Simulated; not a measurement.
# Se6Re2K2, r2SCAN: a self-consistent calculation at fixed positions

Program: an electronic-structure code (development build), plane waves with its own PAW datasets. The cell is a known structure type with other elements put in, then strained and with its atoms displaced. It was generated, and needn't be a real material.

## Input

Lengths are in Å, energies in eV and positions fractional. Keys for the starting density, mixing and convergence are left out.

```yaml
crystal:
  lattice:
    - [-3.561761, 3.589732, 4.739835]
    - [3.60382, -3.537177, 4.731916]
    - [3.574982, 3.550398, -4.700183]
  atoms:
    - { symbol: Se, position: [0.711577, 0.262208, 0.47836] }
    - { symbol: Se, position: [0.259572, 0.760417, 0.502739] }
    - { symbol: Re, position: [0.509978, 0.992167, 0.502014] }
    - { symbol: Re, position: [0.998412, 0.520384, 0.489359] }
    - { symbol: K, position: [0.233118, 0.251114, 0.97221] }
    - { symbol: K, position: [0.756292, 0.77914, 0.027584] }
    - { symbol: Se, position: [0.764012, 0.247906, 0.971128] }
    - { symbol: Se, position: [0.20484, 0.226959, 0.44785] }
    - { symbol: Se, position: [0.266949, 0.754823, 0.070664] }
    - { symbol: Se, position: [0.77726, 0.71619, 0.486493] }
kpoints:
  mp_grid: { grid: [3, 3, 4], shift: [0.5, 0.5, 0.0] }
magnetization:
  spin_polarized: false
scf:
  occupations: { method: fermi_dirac }
  lower_state_search: "off"
hamiltonian:
  pseudopotentials: { kind: paw }
  xc: r2scan
basis:
  ecutwfc: 500
```

## Result

- Free energy: -57715.0974 eV per cell, -5771.5097 eV per atom (its zero depends on the PAW datasets)
- Energy extrapolated to zero smearing: -57714.9387 eV per cell
- Valence electrons: 144
- k-points at the start of the run: 19
- Spin: not polarised

Electrons near each atom are the smooth valence density's integral over a sphere (radii in Å: Se 1.40, Re 1.40, K 1.40). The spheres may overlap, only waves up to 11 Å⁻¹ are summed, and the values aren't ionic charges.

| Atom | Electrons |
|---|---|
| Se 1 | 15.22 |
| Se 2 | 15.42 |
| Re 3 | 13.96 |
| Re 4 | 13.93 |
| K 5 | 7.83 |
| K 6 | 7.83 |
| Se 7 | 15.15 |
| Se 8 | 15.04 |
| Se 9 | 15.30 |
| Se 10 | 15.50 |

Long-wave Fourier components of the smooth valence density, as its integral over the cell times exp(-iG·r), in electrons:

| h k l | d, Å | Re | Im |
|---|---|---|---|
| 0 1 0 | 5.745 | 0.90 | 1.75 |
| 1 0 0 | 5.732 | 3.02 | 0.91 |
| 1 0 -1 | 5.697 | 6.16 | 0.89 |
| 0 1 -1 | 5.671 | -2.84 | -4.34 |
| 0 0 1 | 5.071 | -38.1 | -11.3 |
| 1 -1 0 | 5.053 | -37.5 | -3.68 |
| 1 1 -1 | 4.736 | 35.1 | 1.21 |
| 1 -1 -1 | 3.589 | 8.78 | 10.4 |
| 1 -1 1 | 3.570 | 8.18 | 10.5 |
| 1 1 0 | 3.486 | -5.39 | -5.53 |
| 2 0 -1 | 3.458 | -7.29 | 2.90 |
| 0 2 -1 | 3.453 | -5.70 | 0.32 |
| 1 1 -2 | 3.437 | -9.68 | 7.83 |
| 0 1 1 | 3.053 | 6.46 | -2.91 |

This state isn't known to be the ground state.
